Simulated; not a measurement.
# Yb2B2Pd3, r2SCAN: a self-consistent calculation at fixed positions

Program: an electronic-structure code (development build), plane waves with its own PAW datasets. The cell is a stack of two films. It was generated, and needn't be a real material.

## Input

Lengths are in Å, energies in eV and positions fractional. Keys for the starting density, mixing and convergence are left out.

```yaml
crystal:
  lattice:
    - [4.704622, -0.058521, -0.035398]
    - [0.049077, -3.911016, -0.010063]
    - [-0.053477, 0.018129, 7.008176]
  atoms:
    - { symbol: Yb, position: [0.01072, 0.685248, 0.130553], spin: 1.0 }
    - { symbol: B, position: [0.507784, 0.719822, 0.136187] }
    - { symbol: Pd, position: [0.545017, 0.493558, 0.498706], spin: 1.0 }
    - { symbol: Pd, position: [0.04973, 0.472996, 0.778134], spin: 1.0 }
    - { symbol: Pd, position: [0.074784, 0.00081, 0.485103], spin: 1.0 }
    - { symbol: Yb, position: [0.544434, 0.973867, 0.773155], spin: 1.0 }
    - { symbol: B, position: [0.052491, 0.488004, 0.492419] }
kpoints:
  mp_grid: { grid: [4, 5, 3], shift: [0.5, 0.5, 0.0] }
magnetization:
  spin_polarized: true
scf:
  occupations: { method: fermi_dirac, width: 0.0663 }
hamiltonian:
  pseudopotentials: { kind: paw }
  xc: r2scan
basis:
  ecutwfc: 500
```

## Result

- Free energy: -48880.7436 eV per cell, -6982.9634 eV per atom (its zero depends on the PAW datasets)
- Energy extrapolated to zero smearing: -48880.6892 eV per cell
- Valence electrons: 108
- k-points at the start of the run: 30
- Spin: collinear
- Total spin moment of the cell: about 0.2 μB

Electrons near each atom are the smooth valence density's integral over a sphere (radii in Å: Yb 1.40, B 1.15, Pd 1.40). The spheres may overlap, only waves up to 11 Å⁻¹ are summed, and the values aren't ionic charges. The spin moments are the program's own, from other spheres that don't overlap.

| Atom | Electrons | Spin moment, μB |
|---|---|---|
| Yb 1 | 22.27 | -0.01 |
| B 2 | 2.40 | 0.00 |
| Pd 3 | 17.30 | 0.00 |
| Pd 4 | 17.53 | 0.00 |
| Pd 5 | 17.72 | 0.00 |
| Yb 6 | 22.08 | 0.20 |
| B 7 | 3.27 | 0.00 |

Long-wave Fourier components of the smooth valence density, as its integral over the cell times exp(-iG·r), in electrons:

| h k l | d, Å | Re | Im |
|---|---|---|---|
| 0 0 1 | 7.008 | -12.7 | 18.1 |
| 1 0 0 | 4.703 | 13.7 | -3.61 |
| 1 0 -1 | 3.933 | 12.8 | 20.4 |
| 0 1 0 | 3.910 | -4.79 | 19.1 |
| 1 0 1 | 3.878 | 8.02 | -16.0 |
| 0 0 2 | 3.504 | -3.39 | -7.03 |
| 0 1 -1 | 3.422 | -15.4 | 3.80 |
| 0 1 1 | 3.407 | 9.24 | 21.9 |
| 1 1 0 | 3.044 | -12.9 | 10.0 |
| 1 -1 0 | 2.970 | -12.1 | -9.29 |
| 1 0 -2 | 2.830 | 4.00 | 10.3 |
| 1 1 -1 | 2.806 | -33.2 | 40.7 |
| 1 0 2 | 2.790 | 3.69 | -16.4 |
| 1 1 1 | 2.778 | -20.5 | -6.05 |

This state isn't known to be the ground state.
